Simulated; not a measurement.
# Sr2Zr2F12, r2SCAN: a self-consistent calculation at fixed positions

Program: an electronic-structure code (development build), plane waves with its own PAW datasets. The cell is a known structure type with other elements put in, at an estimated volume, with no exact symmetry. It was generated, and needn't be a real material.

## Input

Lengths are in Å, energies in eV and positions fractional. Keys for the starting density, mixing and convergence are left out.

```yaml
crystal:
  lattice:
    - [5.44424858, 0.01401295, -0.01474698]
    - [0.01401295, 5.35886771, -0.10159291]
    - [-0.0215785, -0.14865033, 7.97644235]
  atoms:
    - { symbol: Sr, position: [0.992018, 0.99911, 0.500852] }
    - { symbol: Sr, position: [0.000848, 0.001414, 0.002141] }
    - { symbol: Zr, position: [0.530416, 0.495426, 0.762249] }
    - { symbol: Zr, position: [0.496411, 0.51062, 0.24995] }
    - { symbol: F, position: [0.216276, 0.271956, 0.317448] }
    - { symbol: F, position: [0.734143, 0.21944, 0.820033] }
    - { symbol: F, position: [0.786236, 0.732936, 0.320894] }
    - { symbol: F, position: [0.254921, 0.795885, 0.81215] }
    - { symbol: F, position: [0.789195, 0.736239, 0.691289] }
    - { symbol: F, position: [0.25134, 0.79384, 0.174355] }
    - { symbol: F, position: [0.216656, 0.255846, 0.687561] }
    - { symbol: F, position: [0.746455, 0.213981, 0.181033] }
    - { symbol: F, position: [0.349134, 0.678508, 0.496216] }
    - { symbol: F, position: [0.325823, 0.350117, 0.002657] }
    - { symbol: F, position: [0.649294, 0.309284, 0.506519] }
    - { symbol: F, position: [0.695249, 0.665275, 0.995512] }
kpoints:
  mp_grid: { grid: [4, 4, 3], shift: [0.5, 0.5, 0.5] }
magnetization:
  spin_polarized: false
scf:
  occupations: { method: gaussian, width: 0.2292 }
  lower_state_search: "off"
hamiltonian:
  pseudopotentials: { kind: paw }
  xc: r2scan
basis:
  ecutwfc: 500
```

## Result

- Free energy: -25247.4588 eV per cell, -1577.9662 eV per atom (its zero depends on the PAW datasets)
- Energy extrapolated to zero smearing: -25247.4588 eV per cell
- Valence electrons: 128
- k-points at the start of the run: 24
- Spin: not polarised

Electrons near each atom are the smooth valence density's integral over a sphere (radii in Å: Sr 1.40, Zr 1.40, F 0.96). The spheres may overlap, only waves up to 11 Å⁻¹ are summed, and the values aren't ionic charges.

| Atom | Electrons |
|---|---|
| Sr 1 | 8.06 |
| Sr 2 | 8.13 |
| Zr 3 | 9.96 |
| Zr 4 | 9.78 |
| F 5 | 6.75 |
| F 6 | 6.81 |
| F 7 | 6.77 |
| F 8 | 6.74 |
| F 9 | 6.77 |
| F 10 | 6.76 |
| F 11 | 6.74 |
| F 12 | 6.76 |
| F 13 | 6.72 |
| F 14 | 6.73 |
| F 15 | 6.73 |
| F 16 | 6.75 |

Long-wave Fourier components of the smooth valence density, as the integral over the cell of the density times exp(-iG·r), in electrons:

| h k l | d, Å | Re | Im |
|---|---|---|---|
| 0 0 1 | 7.972 | 1.44 | 0.65 |
| 1 0 0 | 5.444 | -11.1 | 1.85 |
| 0 1 0 | 5.356 | -11.5 | 0.22 |
| 0 1 -1 | 4.525 | 0.48 | -0.19 |
| 1 0 -1 | 4.507 | 1.18 | 0.60 |
| 1 0 1 | 4.485 | -2.84 | -0.21 |
| 0 1 1 | 4.370 | 1.68 | 0.84 |
| 0 0 2 | 3.986 | -10.5 | 1.10 |
| 1 1 0 | 3.828 | 30.4 | -0.12 |
| 1 -1 0 | 3.808 | 30.8 | -2.44 |
| 1 1 -1 | 3.492 | 0.20 | -0.20 |
| 1 -1 1 | 3.468 | 3.07 | -1.21 |
| 1 1 1 | 3.410 | 2.72 | -0.62 |
| 1 -1 -1 | 3.406 | -4.08 | -1.12 |

This state isn't known to be the ground state.
